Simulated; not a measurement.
# O4Br2Cd2Bi2, PBE: a self-consistent calculation at fixed positions

Program: an electronic-structure code (development build), plane waves with its own PAW datasets. The cell is a known structure type with other elements put in, then strained and with its atoms displaced. It was generated, and needn't be a real material.

## Input

Lengths are in Å, energies in eV and positions fractional. Keys for the starting density, mixing and convergence are left out.

```yaml
crystal:
  lattice:
    - [7.479154, -0.155157, 0.028541]
    - [-0.084649, 4.122571, -0.058034]
    - [-1.171387, -0.058468, 5.838757]
  atoms:
    - { symbol: O, position: [0.883415, 0.245454, 0.535651] }
    - { symbol: O, position: [0.13929, 0.78365, 0.442888] }
    - { symbol: O, position: [0.404013, 0.259754, 0.582917] }
    - { symbol: O, position: [0.580062, 0.749347, 0.435362] }
    - { symbol: Br, position: [0.80654, 0.808169, 0.027222] }
    - { symbol: Br, position: [0.206045, 0.2392, 0.010825] }
    - { symbol: Cd, position: [0.922953, 0.677256, 0.6532] }
    - { symbol: Cd, position: [0.070971, 0.18724, 0.293994] }
    - { symbol: Bi, position: [0.597805, 0.192489, 0.300466] }
    - { symbol: Bi, position: [0.409733, 0.755737, 0.663544] }
kpoints:
  mp_grid: { grid: [3, 5, 3], shift: [0.0, 0.0, 0.0] }
magnetization:
  spin_polarized: false
scf:
  occupations: { method: fermi_dirac }
  lower_state_search: "off"
hamiltonian:
  pseudopotentials: { kind: paw }
  xc: pbe
basis:
  ecutwfc: 420
```

## Result

- Free energy: -49134.8032 eV per cell, -4913.4803 eV per atom (its zero depends on the PAW datasets)
- Energy extrapolated to zero smearing: -49134.8032 eV per cell
- Valence electrons: 108
- k-points at the start of the run: 23
- Spin: not polarised

Electrons near each atom are the smooth valence density's integral over a sphere (radii in Å: O 0.95, Br 1.40, Cd 1.40, Bi 1.40). The spheres may overlap, only waves up to 11 Å⁻¹ are summed, and the values aren't ionic charges.

| Atom | Electrons |
|---|---|
| O 1 | 5.70 |
| O 2 | 5.70 |
| O 3 | 5.72 |
| O 4 | 5.79 |
| Br 5 | 6.19 |
| Br 6 | 6.46 |
| Cd 7 | 18.98 |
| Cd 8 | 19.34 |
| Bi 9 | 12.80 |
| Bi 10 | 13.06 |

Long-wave Fourier components of the smooth valence density, as its integral over the cell times exp(-iG·r), in electrons:

| h k l | d, Å | Re | Im |
|---|---|---|---|
| 1 0 0 | 7.333 | 13.2 | -0.18 |
| 0 0 1 | 5.841 | -34.8 | -5.06 |
| 1 0 -1 | 5.073 | 0.56 | 2.04 |
| 1 0 1 | 4.190 | -2.86 | -3.70 |
| 0 1 0 | 4.119 | 5.81 | -0.17 |
| 2 0 0 | 3.666 | 22.9 | 1.35 |
| 1 -1 0 | 3.664 | 5.40 | -1.39 |
| 1 1 0 | 3.523 | -9.14 | -5.27 |
| 2 0 -1 | 3.418 | 22.7 | -4.61 |
| 0 1 -1 | 3.412 | 33.4 | 7.90 |
| 0 1 1 | 3.322 | -29.5 | -19.5 |
| 1 -1 -1 | 3.209 | -2.56 | 10.7 |
| 1 1 -1 | 3.186 | 3.73 | 10.2 |
| 1 -1 1 | 3.008 | 19.3 | -3.43 |

This state isn't known to be the ground state.
